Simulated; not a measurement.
# GeI3Rb, a composed functional: a self-consistent calculation at fixed positions

Program: an electronic-structure code (development build), plane waves with its own PAW datasets. The cell is a crystal's, with a point defect. It was generated, and needn't be a real material.

## Input

Lengths are in Å, energies in eV and positions fractional. Keys for the starting density, mixing and convergence are left out.

```yaml
crystal:
  lattice:
    - [5.87641, -0.113319, 0.088437]
    - [-0.113319, 6.040078, 0.008385]
    - [0.088437, 0.008385, 5.892172]
  atoms:
    - { symbol: Ge, position: [0.01521, 0.964521, 0.003964] }
    - { symbol: I, position: [0.47904, 0.507154, 0.494143] }
    - { symbol: Rb, position: [0.487429, 0.995732, 0.024975] }
    - { symbol: I, position: [0.024104, 0.492573, 0.985762] }
    - { symbol: I, position: [0.998545, 0.017065, 0.496498] }
kpoints:
  mp_grid: { grid: [2, 2, 2], shift: [0, 0, 0] }
magnetization:
  spin_polarized: false
scf:
  occupations: { method: fermi_dirac }
hamiltonian:
  pseudopotentials: { kind: paw }
  xc: { exchange: pbesol, correlation: pbesol, exx: { coeff: 0.27 } }
basis:
  ecutwfc: 420
```

## Result

The hybrid ran on the mesh above. Its free energy and density were then corrected to a 3×3×3 mesh, by adding the change that a PBEsol run showed between the two meshes.

- Free energy: -29885.4692 eV per cell, -5977.0938 eV per atom (its zero depends on the PAW datasets)
- Valence electrons: 74
- k-points at the start of the run: 8
- Spin: not polarised

Electrons near each atom are the smooth valence density's integral over a sphere (radii in Å: Ge 1.40, I 1.40, Rb 1.40). The spheres may overlap, only waves up to 11 Å⁻¹ are summed, and the values aren't ionic charges.

| Atom | Electrons |
|---|---|
| Ge 1 | 12.47 |
| I 2 | 15.04 |
| Rb 3 | 7.48 |
| I 4 | 15.01 |
| I 5 | 15.02 |

Long-wave Fourier components of the smooth valence density, as the integral over the cell of the density times exp(-iG·r), in electrons:

| h k l | d, Å | Re | Im |
|---|---|---|---|
| 0 1 0 | 6.037 | 4.02 | 1.35 |
| 0 0 1 | 5.890 | 4.19 | -0.98 |
| 1 0 0 | 5.871 | 19.7 | -5.71 |
| 1 -1 0 | 4.291 | 17.7 | 2.45 |
| 0 1 1 | 4.224 | 4.12 | 0.68 |
| 1 0 1 | 4.222 | 17.9 | 0.05 |
| 0 1 -1 | 4.208 | 3.88 | 4.92 |
| 1 1 0 | 4.131 | 18.0 | 1.97 |
| 1 0 -1 | 4.097 | 17.7 | -3.74 |
| 1 -1 1 | 3.501 | -28.8 | -5.72 |
| 1 -1 -1 | 3.437 | -28.0 | -3.41 |
| 1 1 1 | 3.420 | -28.1 | 0.92 |
| 1 1 -1 | 3.345 | -27.3 | 3.19 |
| 0 2 0 | 3.018 | 42.9 | 2.21 |

This state isn't known to be the ground state.
